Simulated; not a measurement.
# OH, a composed functional: a self-consistent calculation at fixed positions

Program: an electronic-structure code (development build), plane waves with its own PAW datasets. The system is an isolated atom, molecule or cluster in a periodic box.

## Input

Lengths are in Å, energies in eV and positions fractional. Keys for the starting density, mixing and convergence are left out.

```yaml
crystal:
  lattice:
    - [8.023299, 0.0, 0.0]
    - [0.0, 8.134287, 0.0]
    - [0.0, 0.0, 8.134202]
  atoms:
    - { symbol: O, position: [0.472066588, 0.455884877, 0.524268703], spin: 1.14 }
    - { symbol: H, position: [0.527933412, 0.544115123, 0.475731297] }
kpoints:
  mp_grid: { grid: [1, 1, 1], shift: [0.0, 0.0, 0.0] }
magnetization:
  spin_polarized: true
scf:
  occupations: { method: fermi_dirac, width: 0.0414 }
hamiltonian:
  pseudopotentials: { kind: paw }
  xc:
    exchange: { pbe: { weight: 1.0, kappa: 0.718, mu: 0.212 } }
    correlation: pbe
basis:
  ecutwfc: 420
```

## Result

- Free energy: -579.0820 eV per cell, -289.5410 eV per atom (its zero depends on the PAW datasets)
- Energy extrapolated to zero smearing: -579.0820 eV per cell
- Valence electrons: 7
- k-points at the start of the run: 1
- Spin: collinear
- Total spin moment of the cell: about 1.0 μB

Electrons near each atom are the smooth valence density's integral over a sphere (radii in Å: O 0.95, H 0.66). The spheres may overlap, only waves up to 11 Å⁻¹ are summed, and the values aren't ionic charges. The spin moments are the program's own, from other spheres that don't overlap.

| Atom | Electrons | Spin moment, μB |
|---|---|---|
| O 1 | 5.52 | 0.29 |
| H 2 | 1.14 | 0.00 |

Long-wave Fourier components of the smooth valence density, as its integral over the cell times exp(-iG·r), in electrons:

| h k l | d, Å | Re | Im |
|---|---|---|---|
| 0 1 0 | 8.134 | -6.37 | -1.47 |
| 0 0 1 | 8.134 | -6.57 | 0.82 |
| 1 0 0 | 8.023 | -6.53 | -0.94 |
| 0 1 1 | 5.752 | 6.21 | 0.63 |
| 0 1 -1 | 5.752 | 5.75 | 2.14 |
| 1 1 0 | 5.712 | 5.68 | 2.24 |
| 1 -1 0 | 5.712 | 6.22 | -0.52 |
| 1 0 1 | 5.712 | 6.35 | 0.12 |
| 1 0 -1 | 5.712 | 5.92 | 1.63 |
| 1 1 1 | 4.675 | -5.76 | -1.45 |
| 1 1 -1 | 4.675 | -4.93 | -2.75 |
| 1 -1 1 | 4.675 | -5.83 | 1.23 |
| 1 -1 -1 | 4.675 | -5.86 | -0.24 |
| 0 2 0 | 4.067 | 4.81 | 2.40 |

This state isn't known to be the ground state.
